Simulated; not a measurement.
# In3Tm, PBE: a self-consistent calculation at fixed positions

Program: an electronic-structure code (development build), plane waves with its own PAW datasets. The cell is strained, with displaced atoms. It was generated, and needn't be a real material.

## Input

Lengths are in Å, energies in eV and positions fractional. Keys for the starting density, mixing and convergence are left out.

```yaml
crystal:
  lattice:
    - [4.603812, -0.039046, 0.131135]
    - [-0.039046, 4.498552, 0.122993]
    - [0.131135, 0.122993, 4.633732]
  atoms:
    - { symbol: In, position: [0.046629, 0.463052, 0.478197] }
    - { symbol: In, position: [0.560994, 0.042138, 0.483578] }
    - { symbol: In, position: [0.503425, 0.49155, 0.001634] }
    - { symbol: Tm, position: [0.921108, 0.990822, 0.027636] }
kpoints:
  mp_grid: { grid: [4, 4, 4], shift: [0.0, 0.0, 0.5] }
magnetization:
  spin_polarized: false
scf:
  occupations: { method: fermi_dirac }
  lower_state_search: "off"
hamiltonian:
  pseudopotentials: { kind: paw }
  xc: pbe
basis:
  ecutwfc: 420
```

## Result

- Free energy: -29705.1945 eV per cell, -7426.2986 eV per atom (its zero depends on the PAW datasets)
- Energy extrapolated to zero smearing: -29705.0126 eV per cell
- Valence electrons: 62
- k-points at the start of the run: 32
- Spin: not polarised

Electrons near each atom are the smooth valence density's integral over a sphere (radii in Å: In 1.40, Tm 1.40). The spheres may overlap, only waves up to 11 Å⁻¹ are summed, and the values aren't ionic charges.

| Atom | Electrons |
|---|---|
| In 1 | 11.54 |
| In 2 | 11.62 |
| In 3 | 11.53 |
| Tm 4 | 21.01 |

Long-wave Fourier components of the smooth valence density, as its integral over the cell times exp(-iG·r), in electrons:

| h k l | d, Å | Re | Im |
|---|---|---|---|
| 0 0 1 | 4.623 | 8.93 | -5.85 |
| 1 0 0 | 4.598 | 7.04 | 10.2 |
| 0 1 0 | 4.493 | 8.91 | -4.30 |
| 1 0 1 | 3.358 | 7.35 | 4.59 |
| 0 1 1 | 3.314 | 7.85 | 1.96 |
| 1 -1 0 | 3.245 | 7.91 | 11.4 |
| 1 1 0 | 3.183 | 7.50 | 14.1 |
| 1 0 -1 | 3.170 | 4.52 | 9.81 |
| 0 1 -1 | 3.138 | 8.33 | 6.79 |
| 1 1 1 | 2.723 | 33.4 | 2.59 |
| 1 -1 1 | 2.658 | 33.7 | 0.62 |
| 1 -1 -1 | 2.655 | 30.4 | 2.32 |
| 1 1 -1 | 2.530 | 27.7 | 4.04 |
| 0 0 2 | 2.312 | 29.3 | -1.90 |

This state isn't known to be the ground state.
